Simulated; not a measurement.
# As2Li2N6, PBE: a self-consistent calculation at fixed positions

Program: an electronic-structure code (development build), plane waves with its own PAW datasets. The cell is a known structure type with other elements put in, then strained and with its atoms displaced. It was generated, and needn't be a real material.

## Input

Lengths are in Å, energies in eV and positions fractional. Keys for the starting density, mixing and convergence are left out.

```yaml
crystal:
  lattice:
    - [2.512432, 4.317368, 0.035165]
    - [-2.418156, 4.262937, 0.002639]
    - [0.000618, -2.8386, 4.90065]
  atoms:
    - { symbol: As, position: [0.326879, 0.34459, 0.007636] }
    - { symbol: As, position: [0.655669, 0.673363, 0.99253] }
    - { symbol: Li, position: [0.130493, 0.152977, 0.420164] }
    - { symbol: Li, position: [0.852502, 0.838367, 0.565744] }
    - { symbol: "N", position: [0.319776, 0.542141, 0.788892] }
    - { symbol: "N", position: [0.936995, 0.291203, 0.762332] }
    - { symbol: "N", position: [0.5401, 0.942559, 0.77634] }
    - { symbol: "N", position: [0.705841, 0.443315, 0.225063] }
    - { symbol: "N", position: [0.065561, 0.706203, 0.21851] }
    - { symbol: "N", position: [0.439977, 0.064541, 0.229576] }
kpoints:
  mp_grid: { grid: [4, 5, 4], shift: [0.0, 0.5, 0.0] }
magnetization:
  spin_polarized: false
scf:
  occupations: { method: gaussian, width: 0.0208 }
  lower_state_search: "off"
hamiltonian:
  pseudopotentials: { kind: paw }
  xc: pbe
basis:
  ecutwfc: 420
```

## Result

- Free energy: -12413.7088 eV per cell, -1241.3709 eV per atom (its zero depends on the PAW datasets)
- Energy extrapolated to zero smearing: -12413.7081 eV per cell
- Valence electrons: 66
- k-points at the start of the run: 42
- Spin: not polarised

Electrons near each atom are the smooth valence density's integral over a sphere (radii in Å: As 1.40, Li 1.40, N 1.02). The spheres may overlap, only waves up to 11 Å⁻¹ are summed, and the values aren't ionic charges.

| Atom | Electrons |
|---|---|
| As 1 | 15.80 |
| As 2 | 15.69 |
| Li 3 | 3.33 |
| Li 4 | 3.09 |
| N 5 | 4.86 |
| N 6 | 4.70 |
| N 7 | 4.78 |
| N 8 | 4.73 |
| N 9 | 4.79 |
| N 10 | 4.75 |

Long-wave Fourier components of the smooth valence density, as its integral over the cell times exp(-iG·r), in electrons:

| h k l | d, Å | Re | Im |
|---|---|---|---|
| 0 0 1 | 4.913 | 24.7 | -0.25 |
| 1 0 0 | 4.159 | -12.2 | -0.85 |
| 1 1 -1 | 4.109 | -11.3 | 0.56 |
| 0 1 0 | 4.062 | -11.7 | 0.19 |
| 1 1 0 | 3.721 | -13.6 | -0.55 |
| 1 0 -1 | 3.699 | -13.7 | -0.44 |
| 0 1 -1 | 3.682 | -13.8 | 1.08 |
| 1 0 1 | 2.824 | -12.9 | -1.83 |
| 1 1 -2 | 2.783 | -12.2 | 0.69 |
| 0 1 1 | 2.770 | -12.3 | 0.81 |
| 2 1 -1 | 2.497 | 11.7 | 1.76 |
| 1 -1 0 | 2.465 | 13.1 | 1.71 |
| 0 0 2 | 2.456 | 3.75 | 0.18 |
| 1 2 -1 | 2.450 | 13.4 | -1.12 |

This state isn't known to be the ground state.
